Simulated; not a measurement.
# As2Rb2H4O8, r2SCAN: a self-consistent calculation at fixed positions

Program: an electronic-structure code (development build), plane waves with its own PAW datasets. The cell is a known structure type with other elements put in, at an estimated volume, with no exact symmetry. It was generated, and needn't be a real material.

## Input

Lengths are in Å, energies in eV and positions fractional. Keys for the starting density, mixing and convergence are left out.

```yaml
crystal:
  lattice:
    - [6.05898784, 0.011653, 4.40093816]
    - [-0.01244639, 6.16863221, 0.03271327]
    - [-1.62003248, 0.02719971, 4.48963861]
  atoms:
    - { symbol: As, position: [0.243495, 0.748535, 0.291126] }
    - { symbol: As, position: [0.758984, 0.252413, 0.703536] }
    - { symbol: Rb, position: [0.257577, 0.247427, 0.79356] }
    - { symbol: Rb, position: [0.735847, 0.741849, 0.210683] }
    - { symbol: H, position: [0.413932, 0.753032, 0.791181] }
    - { symbol: H, position: [0.581615, 0.248, 0.211829] }
    - { symbol: O, position: [0.39889, 0.747752, 0.993136] }
    - { symbol: O, position: [0.60218, 0.251644, 0.993633] }
    - { symbol: O, position: [0.341516, 0.75234, 0.519894] }
    - { symbol: O, position: [0.664509, 0.247672, 0.47593] }
    - { symbol: H, position: [0.00212, 0.499701, 0.492988] }
    - { symbol: H, position: [0.999823, 0.997738, 0.495211] }
    - { symbol: O, position: [0.132446, 0.548806, 0.285196] }
    - { symbol: O, position: [0.871309, 0.049443, 0.708397] }
    - { symbol: O, position: [0.868364, 0.450089, 0.715658] }
    - { symbol: O, position: [0.129196, 0.951304, 0.285344] }
kpoints:
  mp_grid: { grid: [3, 3, 4], shift: [0.5, 0.0, 0.5] }
magnetization:
  spin_polarized: false
scf:
  occupations: { method: cold, width: 0.0976 }
  lower_state_search: "off"
hamiltonian:
  pseudopotentials: { kind: paw }
  xc: r2scan
basis:
  ecutwfc: 500
```

## Result

- Free energy: -20891.4962 eV per cell, -1305.7185 eV per atom (its zero depends on the PAW datasets)
- Energy extrapolated to zero smearing: -20891.4962 eV per cell
- Valence electrons: 100
- k-points at the start of the run: 18
- Spin: not polarised

Electrons near each atom are the smooth valence density's integral over a sphere (radii in Å: As 1.40, Rb 1.40, H 0.66, O 0.95). The spheres may overlap, only waves up to 11 Å⁻¹ are summed, and the values aren't ionic charges.

| Atom | Electrons |
|---|---|
| As 1 | 20.12 |
| As 2 | 20.49 |
| Rb 3 | 7.46 |
| Rb 4 | 7.46 |
| H 5 | 1.13 |
| H 6 | 0.94 |
| O 7 | 6.22 |
| O 8 | 6.19 |
| O 9 | 6.16 |
| O 10 | 6.22 |
| H 11 | 0.74 |
| H 12 | 0.78 |
| O 13 | 6.18 |
| O 14 | 6.14 |
| O 15 | 6.19 |
| O 16 | 6.13 |

Long-wave Fourier components of the smooth valence density, as its integral over the cell times exp(-iG·r), in electrons:

| h k l | d, Å | Re | Im |
|---|---|---|---|
| 1 0 0 | 7.193 | 0.87 | 0.08 |
| 0 1 0 | 6.168 | -0.48 | -0.07 |
| 1 -1 0 | 4.683 | -32.8 | 0.22 |
| 1 1 0 | 4.682 | 33.2 | -1.14 |
| 0 0 1 | 4.584 | -9.21 | 0.09 |
| 1 0 1 | 4.470 | -33.0 | -0.65 |
| 0 1 1 | 3.699 | 34.2 | 0.50 |
| 0 1 -1 | 3.660 | -34.9 | 0.04 |
| 1 1 1 | 3.638 | -5.64 | -0.01 |
| 1 -1 1 | 3.602 | 6.11 | -0.55 |
| 2 0 0 | 3.596 | -32.8 | 0.09 |
| 1 0 -1 | 3.455 | 15.6 | -0.69 |
| 2 0 1 | 3.312 | -14.4 | -0.18 |
| 2 -1 0 | 3.107 | 10.2 | -0.33 |

This state isn't known to be the ground state.
